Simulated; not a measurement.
# Si, HSE06: a self-consistent calculation at fixed positions

Program: an electronic-structure code (development build), plane waves with its own PAW datasets. The cell is a known structure type with other elements put in, at an estimated volume. It was generated, and needn't be a real material.

## Input

Lengths are in Å, energies in eV and positions fractional. Keys for the starting density, mixing and convergence are left out.

```yaml
crystal:
  lattice:
    - [0.0, 2.648343, 0.0]
    - [2.648343, 0.0, 0.0]
    - [1.324172, 1.324172, -2.102264]
  atoms:
    - { symbol: Si, position: [0.0, 0.0, 0.0] }
kpoints:
  mp_grid: { grid: [5, 5, 5], shift: [0, 0, 0] }
magnetization:
  spin_polarized: false
scf:
  occupations: { method: fermi_dirac, width: 0.0251 }
hamiltonian:
  pseudopotentials: { kind: paw }
  xc: hse06
basis:
  ecutwfc: 420
```

## Result

The hybrid ran on the mesh above. Its free energy and density were then corrected to a 8×8×8 mesh, by adding the change that a PBE run showed between the two meshes.

- Free energy: -635.6498 eV per cell, -635.6498 eV per atom (its zero depends on the PAW datasets)
- Valence electrons: 4
- k-points at the start of the run: 18
- Spin: not polarised

Electrons near each atom are the smooth valence density's integral over a sphere (radii in Å: Si 1.40). The spheres may overlap, only waves up to 11 Å⁻¹ are summed, and the values aren't ionic charges.

| Atom | Electrons |
|---|---|
| Si 1 | 3.33 |

Long-wave Fourier components of the smooth valence density, as its integral over the cell times exp(-iG·r), in electrons:

| h k l | d, Å | Re | Im |
|---|---|---|---|
| 0 1 0 | 2.241 | 0.20 | 0.00 |
| 0 1 1 | 2.241 | 0.20 | 0.00 |
| 1 0 0 | 2.241 | 0.20 | 0.00 |
| 1 0 1 | 2.241 | 0.20 | 0.00 |
| 0 0 1 | 2.102 | 0.11 | 0.00 |
| 1 1 1 | 1.873 | -0.12 | 0.00 |
| 1 -1 0 | 1.873 | -0.12 | 0.00 |
| 1 1 0 | 1.398 | -0.15 | 0.00 |
| 1 1 2 | 1.398 | -0.15 | 0.00 |
| 1 -1 1 | 1.398 | -0.15 | 0.00 |
| 1 -1 -1 | 1.398 | -0.15 | 0.00 |
| 0 2 1 | 1.324 | -0.12 | 0.00 |
| 2 0 1 | 1.324 | -0.12 | 0.00 |
| 0 1 2 | 1.239 | -0.11 | 0.00 |

This state isn't known to be the ground state.
